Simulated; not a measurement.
# Cl2O2Am2, PBE with spin-orbit coupling: a self-consistent calculation at fixed positions

Program: an electronic-structure code (development build), plane waves with its own PAW datasets. The cell matches entry 4124687 of the Crystallography Open Database, at 1.020 times its volume per atom.

## Input

Lengths are in Å, energies in eV and positions fractional. Keys for the starting density, mixing and convergence are left out.

```yaml
crystal:
  lattice:
    - [4.026424, 0.0, 0.0]
    - [0.0, 4.026424, 0.0]
    - [0.0, 0.0, 6.824788]
  atoms:
    - { symbol: Cl, position: [0.0, 0.5, 0.635] }
    - { symbol: Cl, position: [0.5, 0.0, 0.365] }
    - { symbol: O, position: [0.0, 0.0, 0.0] }
    - { symbol: O, position: [0.5, 0.5, 0.0] }
    - { symbol: Am, position: [0.0, 0.5, 0.18], spin: 6, spin_axis: [0.51927, 0.19387, -0.83233] }
    - { symbol: Am, position: [0.5, 0.0, 0.82], spin: 6, spin_axis: [0.51927, 0.19387, -0.83233] }
kpoints:
  mp_grid: { grid: [5, 5, 3], shift: [0.0, 0.0, 0.0] }
magnetization:
  noncollinear: true
  spin_orbit: true
scf:
  occupations: { method: gaussian, width: 0.0468 }
hamiltonian:
  pseudopotentials: { kind: paw_fr }
  xc: pbe
basis:
  ecutwfc: 420
```

## Result

- Free energy: -34744.7695 eV per cell, -5790.7949 eV per atom (its zero depends on the PAW datasets)
- Energy extrapolated to zero smearing: -34744.7657 eV per cell
- Valence electrons: 60
- k-points at the start of the run: 38
- Spin: spinor wavefunctions
- Total spin moment of the cell: about (0.0, 0.0, -11.4) μB

Electrons near each atom are the smooth valence density's integral over a sphere (radii in Å: Cl 1.28, O 0.95, Am 1.40). The spheres may overlap, only waves up to 11 Å⁻¹ are summed, and the values aren't ionic charges. The spin moments are the program's own, under a smooth weight round each atom that overlaps its neighbours', so an atom can show some of a neighbour's spin and they needn't add up to the total.

| Atom | Electrons | Spin moment (x, y, z), μB |
|---|---|---|
| Cl 1 | 6.25 | 0.00, 0.00, -0.02 |
| Cl 2 | 6.25 | 0.00, 0.00, -0.02 |
| O 3 | 5.70 | 0.00, 0.00, -0.15 |
| O 4 | 5.70 | 0.00, 0.00, -0.15 |
| Am 5 | 14.28 | 0.00, 0.00, -4.97 |
| Am 6 | 14.28 | 0.00, 0.00, -4.97 |

Long-wave Fourier components of the smooth valence density, as the integral over the cell of the density times exp(-iG·r), in electrons:

| h k l | d, Å | Re | Im |
|---|---|---|---|
| 0 0 1 | 6.825 | 15.7 | 0.00 |
| 0 1 1 | 3.468 | 0.00 | 11.6 |
| 0 1 -1 | 3.468 | 0.00 | -11.6 |
| 1 0 1 | 3.468 | 0.00 | -11.6 |
| 1 0 -1 | 3.468 | 0.00 | 11.6 |
| 0 0 2 | 3.412 | -3.74 | 0.00 |
| 1 1 0 | 2.847 | -14.1 | 0.00 |
| 1 -1 0 | 2.847 | -14.1 | 0.00 |
| 1 1 1 | 2.628 | 5.76 | 0.00 |
| 1 1 -1 | 2.628 | 5.76 | 0.00 |
| 1 -1 1 | 2.628 | 5.76 | 0.00 |
| 1 -1 -1 | 2.628 | 5.76 | 0.00 |
| 0 1 2 | 2.603 | 0.00 | 16.7 |
| 0 1 -2 | 2.603 | 0.00 | -16.7 |

This state isn't known to be the ground state. An open f shell has many self-consistent states, and a run often ends in a higher one.
